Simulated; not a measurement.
# SnRuSe4Cu2, r2SCANh: a self-consistent calculation at fixed positions

Program: an electronic-structure code (development build), plane waves with its own PAW datasets. The cell is a known structure type with other elements put in, at an estimated volume. It was generated, and needn't be a real material.

## Input

Lengths are in Å, energies in eV and positions fractional. Keys for the starting density, mixing and convergence are left out.

```yaml
crystal:
  lattice:
    - [0.0, 5.698296, 0.0]
    - [5.698296, 0.0, 0.0]
    - [2.849148, 2.849148, -5.697134]
  atoms:
    - { symbol: Sn, position: [0.5, 0.5, 0.0] }
    - { symbol: Ru, position: [0.0, 0.0, 0.0] }
    - { symbol: Se, position: [0.3753, 0.3753, 0.7336] }
    - { symbol: Se, position: [0.6247, 0.1089, 0.2664] }
    - { symbol: Se, position: [0.8911, 0.8911, 0.7336] }
    - { symbol: Se, position: [0.1089, 0.6247, 0.2664] }
    - { symbol: Cu, position: [0.75, 0.25, 0.5] }
    - { symbol: Cu, position: [0.25, 0.75, 0.5] }
kpoints:
  mp_grid: { grid: [2, 2, 2], shift: [0, 0, 0] }
magnetization:
  spin_polarized: false
scf:
  occupations: { method: gaussian, width: 0.0692 }
hamiltonian:
  pseudopotentials: { kind: paw }
  xc: r2scanh
basis:
  ecutwfc: 500
```

## Result

The hybrid ran on the mesh above. Its free energy and density were then corrected to a 4×4×3 mesh, by adding the change that an r2SCAN run showed between the two meshes.

- Free energy: -47101.5584 eV per cell, -5887.6948 eV per atom (its zero depends on the PAW datasets)
- Valence electrons: 132
- k-points at the start of the run: 4
- Spin: not polarised

Electrons near each atom are the smooth valence density's integral over a sphere (radii in Å: Sn 1.40, Ru 1.40, Se 1.40, Cu 1.40). The spheres may overlap, only waves up to 11 Å⁻¹ are summed, and the values aren't ionic charges.

| Atom | Electrons |
|---|---|
| Sn 1 | 12.30 |
| Ru 2 | 15.06 |
| Se 3 | 15.18 |
| Se 4 | 15.18 |
| Se 5 | 15.18 |
| Se 6 | 15.18 |
| Cu 7 | 18.63 |
| Cu 8 | 18.63 |

Long-wave Fourier components of the smooth valence density, as its integral over the cell times exp(-iG·r), in electrons:

| h k l | d, Å | Re | Im |
|---|---|---|---|
| 0 0 1 | 5.697 | -15.5 | 0.00 |
| 0 1 0 | 5.096 | 3.94 | 0.00 |
| 0 1 1 | 5.096 | 3.94 | 0.00 |
| 1 0 0 | 5.096 | 3.94 | 0.00 |
| 1 0 1 | 5.096 | 3.94 | 0.00 |
| 1 1 1 | 4.029 | -10.6 | 0.00 |
| 1 -1 0 | 4.029 | -10.6 | 0.00 |
| 1 1 0 | 3.290 | 49.5 | 45.6 |
| 1 1 2 | 3.290 | 49.5 | -45.7 |
| 1 -1 1 | 3.290 | 49.5 | 45.6 |
| 1 -1 -1 | 3.290 | 49.5 | -45.6 |
| 0 1 2 | 3.160 | -0.12 | 0.00 |
| 0 1 -1 | 3.160 | -0.12 | 0.00 |
| 1 0 2 | 3.160 | -0.12 | 0.00 |

This state isn't known to be the ground state.
